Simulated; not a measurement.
# B4Ru2, PBEsol: a self-consistent calculation at fixed positions

Program: an electronic-structure code (development build), plane waves with its own PAW datasets. The cell is strained, with displaced atoms. It was generated, and needn't be a real material.

## Input

Lengths are in Å, energies in eV and positions fractional. Keys for the starting density, mixing and convergence are left out.

```yaml
crystal:
  lattice:
    - [4.67855, 0.002027, 0.003112]
    - [0.00125, 2.884915, 0.000393]
    - [0.00271, 0.000555, 4.075097]
  atoms:
    - { symbol: B, position: [0.057745, 0.256009, 0.624795] }
    - { symbol: B, position: [0.441391, 0.252784, 0.651126] }
    - { symbol: B, position: [0.560702, 0.74781, 0.351392] }
    - { symbol: B, position: [0.939418, 0.752651, 0.366069] }
    - { symbol: Ru, position: [0.264894, 0.24183, 0.154905] }
    - { symbol: Ru, position: [0.750482, 0.731385, 0.845773] }
kpoints:
  mp_grid: { grid: [4, 6, 5], shift: [0.5, 0.5, 0.5] }
magnetization:
  spin_polarized: false
scf:
  occupations: { method: gaussian, width: 0.0201 }
  lower_state_search: "off"
hamiltonian:
  pseudopotentials: { kind: paw }
  xc: pbesol
basis:
  ecutwfc: 420
```

## Result

- Free energy: -12245.3939 eV per cell, -2040.8990 eV per atom (its zero depends on the PAW datasets)
- Energy extrapolated to zero smearing: -12245.3939 eV per cell
- Valence electrons: 44
- k-points at the start of the run: 60
- Spin: not polarised

Electrons near each atom are the smooth valence density's integral over a sphere (radii in Å: B 1.15, Ru 1.40). The spheres may overlap, only waves up to 11 Å⁻¹ are summed, and the values aren't ionic charges.

| Atom | Electrons |
|---|---|
| B 1 | 3.27 |
| B 2 | 3.24 |
| B 3 | 3.28 |
| B 4 | 3.27 |
| Ru 5 | 15.71 |
| Ru 6 | 15.71 |

Long-wave Fourier components of the smooth valence density, as its integral over the cell times exp(-iG·r), in electrons:

| h k l | d, Å | Re | Im |
|---|---|---|---|
| 1 0 0 | 4.678 | -1.16 | 0.12 |
| 0 0 1 | 4.075 | 8.53 | -0.09 |
| 1 0 1 | 3.075 | -15.4 | 0.78 |
| 1 0 -1 | 3.071 | 13.8 | -0.68 |
| 0 1 0 | 2.885 | -0.68 | -0.04 |
| 1 1 0 | 2.457 | -16.8 | -0.54 |
| 1 -1 0 | 2.455 | 16.7 | -2.03 |
| 0 1 1 | 2.355 | -9.80 | -1.05 |
| 0 1 -1 | 2.354 | 9.31 | 1.10 |
| 2 0 0 | 2.339 | -12.0 | 1.41 |
| 1 1 1 | 2.105 | -5.65 | -0.17 |
| 1 -1 1 | 2.103 | 6.27 | -0.99 |
| 1 1 -1 | 2.103 | -7.05 | -0.27 |
| 1 -1 -1 | 2.102 | 6.35 | -0.91 |

This state isn't known to be the ground state.
